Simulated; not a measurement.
# CsO10K2Nb3, r2SCAN: a self-consistent calculation at fixed positions

Program: an electronic-structure code (development build), plane waves with its own PAW datasets. The cell is a known structure type with other elements put in, at an estimated volume. It was generated, and needn't be a real material.

## Input

Lengths are in Å, energies in eV and positions fractional. Keys for the starting density, mixing and convergence are left out.

```yaml
crystal:
  lattice:
    - [3.983748, 0.0, 0.0]
    - [0.0, 3.983748, 0.0]
    - [0.0, 0.0, 15.607202]
  atoms:
    - { symbol: Cs, position: [0.5, 0.5, 0.5] }
    - { symbol: O, position: [0.0, 0.0, 0.402] }
    - { symbol: O, position: [0.0, 0.0, 0.598] }
    - { symbol: O, position: [0.0, 0.5, 0.268] }
    - { symbol: O, position: [0.5, 0.0, 0.268] }
    - { symbol: O, position: [0.0, 0.5, 0.732] }
    - { symbol: O, position: [0.5, 0.0, 0.732] }
    - { symbol: K, position: [0.5, 0.5, 0.1437] }
    - { symbol: K, position: [0.5, 0.5, 0.8563] }
    - { symbol: Nb, position: [0.0, 0.0, 0.2908] }
    - { symbol: Nb, position: [0.0, 0.0, 0.7092] }
    - { symbol: O, position: [0.0, 0.0, 0.122] }
    - { symbol: O, position: [0.0, 0.0, 0.878] }
    - { symbol: O, position: [0.0, 0.5, 0.0] }
    - { symbol: O, position: [0.5, 0.0, 0.0] }
    - { symbol: Nb, position: [0.0, 0.0, 0.0] }
kpoints:
  mp_grid: { grid: [5, 5, 2], shift: [0.5, 0.5, 0.5] }
magnetization:
  spin_polarized: false
scf:
  occupations: { method: fermi_dirac }
  lower_state_search: "off"
hamiltonian:
  pseudopotentials: { kind: paw }
  xc: r2scan
basis:
  ecutwfc: 500
```

## Result

- Free energy: -28160.3923 eV per cell, -1760.0245 eV per atom (its zero depends on the PAW datasets)
- Energy extrapolated to zero smearing: -28160.2526 eV per cell
- Valence electrons: 126
- k-points at the start of the run: 6
- Spin: not polarised

Electrons near each atom are the smooth valence density's integral over a sphere (radii in Å: Cs 1.40, O 0.95, K 1.40, Nb 1.40). The spheres may overlap, only waves up to 11 Å⁻¹ are summed, and the values aren't ionic charges.

| Atom | Electrons |
|---|---|
| Cs 1 | 6.68 |
| O 2 | 5.77 |
| O 3 | 5.77 |
| O 4 | 5.71 |
| O 5 | 5.71 |
| O 6 | 5.71 |
| O 7 | 5.71 |
| K 8 | 7.89 |
| K 9 | 7.89 |
| Nb 10 | 12.10 |
| Nb 11 | 12.10 |
| O 12 | 5.64 |
| O 13 | 5.64 |
| O 14 | 5.73 |
| O 15 | 5.73 |
| Nb 16 | 12.20 |

Long-wave Fourier components of the smooth valence density, as its integral over the cell times exp(-iG·r), in electrons:

| h k l | d, Å | Re | Im |
|---|---|---|---|
| 0 0 1 | 15.607 | 16.5 | 0.00 |
| 0 0 2 | 7.804 | -11.5 | 0.00 |
| 0 0 3 | 5.202 | 18.8 | 0.00 |
| 0 1 0 | 3.984 | 28.8 | 0.00 |
| 1 0 0 | 3.984 | 28.8 | 0.00 |
| 0 0 4 | 3.902 | 20.8 | 0.00 |
| 0 1 1 | 3.860 | -0.13 | 0.00 |
| 0 1 -1 | 3.860 | -0.13 | 0.00 |
| 1 0 1 | 3.860 | -0.13 | 0.00 |
| 1 0 -1 | 3.860 | -0.13 | 0.00 |
| 0 1 2 | 3.548 | -3.26 | 0.00 |
| 0 1 -2 | 3.548 | -3.26 | 0.00 |
| 1 0 2 | 3.548 | -3.26 | 0.00 |
| 1 0 -2 | 3.548 | -3.26 | 0.00 |

This state isn't known to be the ground state.
